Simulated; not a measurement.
# Cr, r2SCANh: a self-consistent calculation at fixed positions

Program: an electronic-structure code (development build), plane waves with its own PAW datasets. The cell is a known structure type with other elements put in, at an estimated volume. It was generated, and needn't be a real material.

## Input

Lengths are in Å, energies in eV and positions fractional. Keys for the starting density, mixing and convergence are left out.

```yaml
crystal:
  lattice:
    - [0.0, 1.916282, 1.916282]
    - [1.916282, 0.0, 1.916282]
    - [1.916282, 1.916282, 0.0]
  atoms:
    - { symbol: Cr, position: [0.0, 0.0, 0.0], spin: 3.0 }
kpoints:
  mp_grid: { grid: [5, 5, 5], shift: [0, 0, 0] }
magnetization:
  spin_polarized: true
scf:
  occupations: { method: fermi_dirac }
hamiltonian:
  pseudopotentials: { kind: paw }
  xc: r2scanh
basis:
  ecutwfc: 500
```

## Result

The hybrid ran on the mesh above. Its free energy and density were then corrected to a 8×8×8 mesh, by adding the change that an r2SCAN run showed between the two meshes.

- Free energy: -3380.7331 eV per cell, -3380.7331 eV per atom (its zero depends on the PAW datasets)
- Valence electrons: 14
- k-points at the start of the run: 10
- Spin: collinear
- Total spin moment of the cell: about 2.7 μB

Electrons near each atom are the smooth valence density's integral over a sphere (radii in Å: Cr 1.40). The spheres may overlap, only waves up to 11 Å⁻¹ are summed, and the values aren't ionic charges. The spin moments are the program's own, from other spheres that don't overlap.

| Atom | Electrons | Spin moment, μB |
|---|---|---|
| Cr 1 | 13.42 | 2.44 |

Long-wave Fourier components of the smooth valence density, as its integral over the cell times exp(-iG·r), in electrons:

| h k l | d, Å | Re | Im |
|---|---|---|---|
| 0 0 1 | 2.213 | 7.27 | 0.00 |
| 0 1 0 | 2.213 | 7.27 | 0.00 |
| 1 0 0 | 2.213 | 7.27 | 0.00 |
| 1 1 1 | 2.213 | 7.27 | 0.00 |
| 0 1 1 | 1.916 | 6.31 | 0.00 |
| 1 0 1 | 1.916 | 6.31 | 0.00 |
| 1 1 0 | 1.916 | 6.31 | 0.00 |
| 1 2 1 | 1.355 | 3.75 | 0.00 |
| 2 1 1 | 1.355 | 3.75 | 0.00 |
| 0 1 -1 | 1.355 | 3.75 | 0.00 |
| 1 0 -1 | 1.355 | 3.75 | 0.00 |
| 1 1 2 | 1.355 | 3.75 | 0.00 |
| 1 -1 0 | 1.355 | 3.75 | 0.00 |
| 0 1 2 | 1.156 | 2.57 | 0.00 |

This state isn't known to be the ground state.
